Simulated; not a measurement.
# IrCd2Na3O6, a composed functional: a self-consistent calculation at fixed positions

Program: an electronic-structure code (development build), plane waves with its own PAW datasets. The cell is disordered. It was generated, and needn't be a real material.

## Input

Lengths are in Å, energies in eV and positions fractional. Keys for the starting density, mixing and convergence are left out.

```yaml
crystal:
  lattice:
    - [5.277349, 0.114574, 0.19855]
    - [-0.502463, 5.474693, 1.47699]
    - [0.944777, -0.273771, 5.474483]
  atoms:
    - { symbol: Ir, position: [0.58801, 0.592579, 0.604939] }
    - { symbol: Cd, position: [0.275411, 0.35309, 0.03004] }
    - { symbol: Cd, position: [0.759834, 0.025066, 0.659332] }
    - { symbol: Na, position: [0.502122, 0.778199, 0.129035] }
    - { symbol: Na, position: [0.735715, 0.329106, 0.212601] }
    - { symbol: Na, position: [0.28362, 0.00384, 0.543233] }
    - { symbol: O, position: [0.19318, 0.985762, 0.975949] }
    - { symbol: O, position: [0.986803, 0.008078, 0.284091] }
    - { symbol: O, position: [0.038804, 0.34051, 0.604779] }
    - { symbol: O, position: [0.333764, 0.420998, 0.410726] }
    - { symbol: O, position: [0.000802, 0.657647, 0.593855] }
    - { symbol: O, position: [0.967045, 0.159678, 0.907902] }
kpoints:
  mp_grid: { grid: [4, 3, 4], shift: [0.0, 0.5, 0.5] }
magnetization:
  spin_polarized: false
scf:
  occupations: { method: fermi_dirac, width: 0.0593 }
  lower_state_search: "off"
hamiltonian:
  pseudopotentials: { kind: paw }
  xc: { exchange: { rpbe: 0.42, slater: 0.58 }, correlation: lda }
basis:
  ecutwfc: 420
```

## Result

- Free energy: -36034.3996 eV per cell, -3002.8666 eV per atom (its zero depends on the PAW datasets)
- Energy extrapolated to zero smearing: -36034.3573 eV per cell
- Valence electrons: 120
- k-points at the start of the run: 24
- Spin: not polarised

Electrons near each atom are the smooth valence density's integral over a sphere (radii in Å: Ir 1.40, Cd 1.40, Na 1.40, O 0.95). The spheres may overlap, only waves up to 11 Å⁻¹ are summed, and the values aren't ionic charges.

| Atom | Electrons |
|---|---|
| Ir 1 | 15.82 |
| Cd 2 | 18.91 |
| Cd 3 | 19.01 |
| Na 4 | 8.47 |
| Na 5 | 8.54 |
| Na 6 | 8.61 |
| O 7 | 5.49 |
| O 8 | 5.49 |
| O 9 | 5.46 |
| O 10 | 5.55 |
| O 11 | 5.40 |
| O 12 | 5.55 |

Long-wave Fourier components of the smooth valence density, as its integral over the cell times exp(-iG·r), in electrons:

| h k l | d, Å | Re | Im |
|---|---|---|---|
| 0 1 0 | 5.557 | 3.46 | -15.0 |
| 0 0 1 | 5.322 | -8.64 | 10.7 |
| 1 0 0 | 5.143 | -3.36 | -1.83 |
| 0 1 1 | 4.323 | -7.01 | -4.92 |
| 1 0 1 | 4.191 | -11.7 | -14.6 |
| 1 -1 0 | 3.981 | 24.1 | 22.9 |
| 1 1 0 | 3.597 | 5.99 | -3.75 |
| 0 1 -1 | 3.495 | 1.80 | -21.8 |
| 1 1 1 | 3.487 | -9.42 | -4.33 |
| 1 0 -1 | 3.347 | 10.6 | -22.5 |
| 1 -1 1 | 3.220 | -2.79 | 6.88 |
| 1 -1 -1 | 3.156 | 12.9 | 4.72 |
| 0 2 0 | 2.778 | 14.3 | 7.32 |
| 0 2 1 | 2.707 | -0.53 | 33.3 |

This state isn't known to be the ground state.
